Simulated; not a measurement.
# S4Li2Br2, PBE: a self-consistent calculation at fixed positions

Program: an electronic-structure code (development build), plane waves with its own PAW datasets. The cell is a known structure type with other elements put in, at an estimated volume. It was generated, and needn't be a real material.

## Input

Lengths are in Å, energies in eV and positions fractional. Keys for the starting density, mixing and convergence are left out.

```yaml
crystal:
  lattice:
    - [1.79161, 3.10316, 0.0]
    - [-1.79161, 3.10316, 0.0]
    - [0.0, 0.0, 13.876778]
  atoms:
    - { symbol: S, position: [0.3333, 0.3334, 0.128] }
    - { symbol: S, position: [0.6666, 0.6667, 0.628] }
    - { symbol: S, position: [0.3333, 0.3334, 0.372] }
    - { symbol: S, position: [0.6667, 0.6667, 0.872] }
    - { symbol: Li, position: [0.0, 0.0, 0.0] }
    - { symbol: Li, position: [0.0, 0.0, 0.5] }
    - { symbol: Br, position: [0.0, 0.0, 0.25] }
    - { symbol: Br, position: [0.0, 0.0, 0.75] }
kpoints:
  mp_grid: { grid: [6, 6, 2], shift: [0.0, 0.0, 0.0] }
magnetization:
  spin_polarized: false
scf:
  occupations: { method: methfessel_paxton, width: 0.0253 }
  lower_state_search: "off"
hamiltonian:
  pseudopotentials: { kind: paw }
  xc: pbe
basis:
  ecutwfc: 420
```

## Result

- Free energy: -9580.7188 eV per cell, -1197.5898 eV per atom (its zero depends on the PAW datasets)
- Energy extrapolated to zero smearing: -9580.7188 eV per cell
- Valence electrons: 44
- k-points at the start of the run: 26
- Spin: not polarised

Electrons near each atom are the smooth valence density's integral over a sphere (radii in Å: S 1.32, Li 1.40, Br 1.40). The spheres may overlap, only waves up to 11 Å⁻¹ are summed, and the values aren't ionic charges.

| Atom | Electrons |
|---|---|
| S 1 | 5.10 |
| S 2 | 5.10 |
| S 3 | 5.10 |
| S 4 | 5.10 |
| Li 5 | 2.55 |
| Li 6 | 2.55 |
| Br 7 | 5.93 |
| Br 8 | 5.93 |

Long-wave Fourier components of the smooth valence density, as its integral over the cell times exp(-iG·r), in electrons:

| h k l | d, Å | Re | Im |
|---|---|---|---|
| 0 0 2 | 6.938 | -7.20 | 0.00 |
| 0 0 4 | 3.469 | -2.06 | 0.00 |
| 1 0 0 | 3.103 | 3.97 | 0.00 |
| 1 1 0 | 3.103 | 3.97 | 0.00 |
| 0 1 0 | 3.103 | 3.97 | 0.00 |
| 1 0 1 | 3.028 | -6.49 | 0.00 |
| 1 0 -1 | 3.028 | 6.49 | 0.00 |
| 1 1 1 | 3.028 | 6.49 | 0.00 |
| 1 1 -1 | 3.028 | -6.49 | 0.00 |
| 0 1 1 | 3.028 | -6.49 | 0.00 |
| 0 1 -1 | 3.028 | 6.49 | 0.00 |
| 1 0 2 | 2.833 | -1.17 | 0.00 |
| 1 0 -2 | 2.833 | -1.17 | 0.00 |
| 1 1 2 | 2.833 | -1.17 | 0.00 |

This state isn't known to be the ground state.
